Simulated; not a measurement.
# Mg3In3Sm3, PBE: a self-consistent calculation at fixed positions

Program: an electronic-structure code (development build), plane waves with its own PAW datasets. The cell is a known structure type with other elements put in, then strained and with its atoms displaced. It was generated, and needn't be a real material.

## Input

Lengths are in Å, energies in eV and positions fractional. Keys for the starting density, mixing and convergence are left out.

```yaml
crystal:
  lattice:
    - [3.84861, 6.595569, 0.027739]
    - [-4.01575, 6.692068, -0.036975]
    - [0.039261, -0.003235, 4.598423]
  atoms:
    - { symbol: Mg, position: [0.269062, 0.749721, 0.514332] }
    - { symbol: Mg, position: [0.764456, 0.00749, 0.50744] }
    - { symbol: Mg, position: [0.976413, 0.267068, 0.502807] }
    - { symbol: In, position: [0.989469, 0.988349, 0.011264] }
    - { symbol: In, position: [0.310916, 0.347217, 0.506408] }
    - { symbol: In, position: [0.673106, 0.661592, 0.513589] }
    - { symbol: Sm, position: [0.550884, 0.440466, 0.00697] }
    - { symbol: Sm, position: [0.439472, 0.003436, 0.989852] }
    - { symbol: Sm, position: [0.001609, 0.567439, 0.996865] }
kpoints:
  mp_grid: { grid: [3, 3, 4], shift: [0.0, 0.5, 0.0] }
magnetization:
  spin_polarized: false
scf:
  occupations: { method: fermi_dirac }
  lower_state_search: "off"
hamiltonian:
  pseudopotentials: { kind: paw }
  xc: pbe
basis:
  ecutwfc: 420
```

## Result

- Free energy: -47287.9084 eV per cell, -5254.2120 eV per atom (its zero depends on the PAW datasets)
- Energy extrapolated to zero smearing: -47286.6417 eV per cell
- Valence electrons: 117
- k-points at the start of the run: 19
- Spin: not polarised

Electrons near each atom are the smooth valence density's integral over a sphere (radii in Å: Mg 1.40, In 1.40, Sm 1.40). The spheres may overlap, only waves up to 11 Å⁻¹ are summed, and the values aren't ionic charges.

| Atom | Electrons |
|---|---|
| Mg 1 | 8.93 |
| Mg 2 | 8.94 |
| Mg 3 | 8.93 |
| In 4 | 11.56 |
| In 5 | 11.64 |
| In 6 | 11.65 |
| Sm 7 | 13.67 |
| Sm 8 | 13.64 |
| Sm 9 | 13.69 |

Long-wave Fourier components of the smooth valence density, as its integral over the cell times exp(-iG·r), in electrons:

| h k l | d, Å | Re | Im |
|---|---|---|---|
| 0 1 0 | 6.841 | -4.80 | 1.16 |
| 1 0 0 | 6.693 | -1.54 | 0.73 |
| 1 1 0 | 6.642 | -1.73 | 1.88 |
| 0 0 1 | 4.598 | 0.41 | 2.34 |
| 1 -1 0 | 3.931 | 6.73 | 2.52 |
| 1 2 0 | 3.900 | 9.28 | 1.91 |
| 0 1 -1 | 3.843 | 4.36 | 1.03 |
| 2 1 0 | 3.818 | 7.17 | 4.05 |
| 1 0 1 | 3.814 | 0.37 | -1.96 |
| 0 1 1 | 3.790 | 2.09 | 1.01 |
| 1 1 -1 | 3.783 | 0.04 | 5.50 |
| 1 1 1 | 3.779 | 1.00 | 1.98 |
| 1 0 -1 | 3.766 | -0.47 | 0.12 |
| 0 2 0 | 3.420 | 17.5 | 1.38 |

This state isn't known to be the ground state.
